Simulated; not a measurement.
# S4Rb2Fe2, HSE06: a self-consistent calculation at fixed positions

Program: an electronic-structure code (development build), plane waves with its own PAW datasets. The cell is a known structure type with other elements put in, at an estimated volume. It was generated, and needn't be a real material.

## Input

Lengths are in Å, energies in eV and positions fractional. Keys for the starting density, mixing and convergence are left out.

```yaml
crystal:
  lattice:
    - [0.0, 0.0, 5.92015]
    - [6.852026, 0.0, 0.0]
    - [3.426013, 5.936595, -2.960075]
  atoms:
    - { symbol: S, position: [0.865, 0.085, 0.23] }
    - { symbol: S, position: [0.635, 0.915, 0.77] }
    - { symbol: S, position: [0.135, 0.315, 0.77] }
    - { symbol: S, position: [0.365, 0.685, 0.23] }
    - { symbol: Rb, position: [0.28, 0.72, 0.56] }
    - { symbol: Rb, position: [0.72, 0.28, 0.44] }
    - { symbol: Fe, position: [0.0, 0.0, 0.0] }
    - { symbol: Fe, position: [0.5, 0.0, 0.0] }
kpoints:
  mp_grid: { grid: [2, 2, 2], shift: [0, 0, 0] }
magnetization:
  spin_polarized: false
scf:
  occupations: { method: fermi_dirac }
hamiltonian:
  pseudopotentials: { kind: paw }
  xc: hse06
basis:
  ecutwfc: 420
```

## Result

The hybrid ran on the mesh above. Its free energy and density were then corrected to a 4×3×3 mesh, by adding the change that a PBE run showed between the two meshes.

- Free energy: -19105.3968 eV per cell, -2388.1746 eV per atom (its zero depends on the PAW datasets)
- Valence electrons: 74
- k-points at the start of the run: 5
- Spin: not polarised

Electrons near each atom are the smooth valence density's integral over a sphere (radii in Å: S 1.32, Rb 1.40, Fe 1.40). The spheres may overlap, only waves up to 11 Å⁻¹ are summed, and the values aren't ionic charges.

| Atom | Electrons |
|---|---|
| S 1 | 5.26 |
| S 2 | 5.26 |
| S 3 | 5.26 |
| S 4 | 5.26 |
| Rb 5 | 7.59 |
| Rb 6 | 7.59 |
| Fe 7 | 15.31 |
| Fe 8 | 15.26 |

Long-wave Fourier components of the smooth valence density, as its integral over the cell times exp(-iG·r), in electrons:

| h k l | d, Å | Re | Im |
|---|---|---|---|
| 0 0 1 | 5.937 | 18.2 | 0.00 |
| 0 1 0 | 5.935 | 30.7 | 0.00 |
| 0 1 1 | 5.935 | 30.7 | 0.00 |
| 1 0 0 | 5.298 | -2.49 | 0.00 |
| 1 0 -1 | 5.298 | -2.49 | 0.00 |
| 1 1 0 | 4.480 | 12.2 | 0.00 |
| 1 -1 -1 | 4.480 | 12.2 | 0.00 |
| 1 1 1 | 3.576 | -9.47 | -12.9 |
| 1 1 -1 | 3.576 | -9.47 | 12.9 |
| 1 -1 0 | 3.576 | -9.47 | 12.9 |
| 1 -1 -2 | 3.576 | -9.47 | -12.9 |
| 0 1 -1 | 3.427 | 27.0 | 0.00 |
| 0 1 2 | 3.427 | 27.0 | 0.00 |
| 0 2 1 | 3.426 | 23.8 | 0.00 |

This state isn't known to be the ground state.
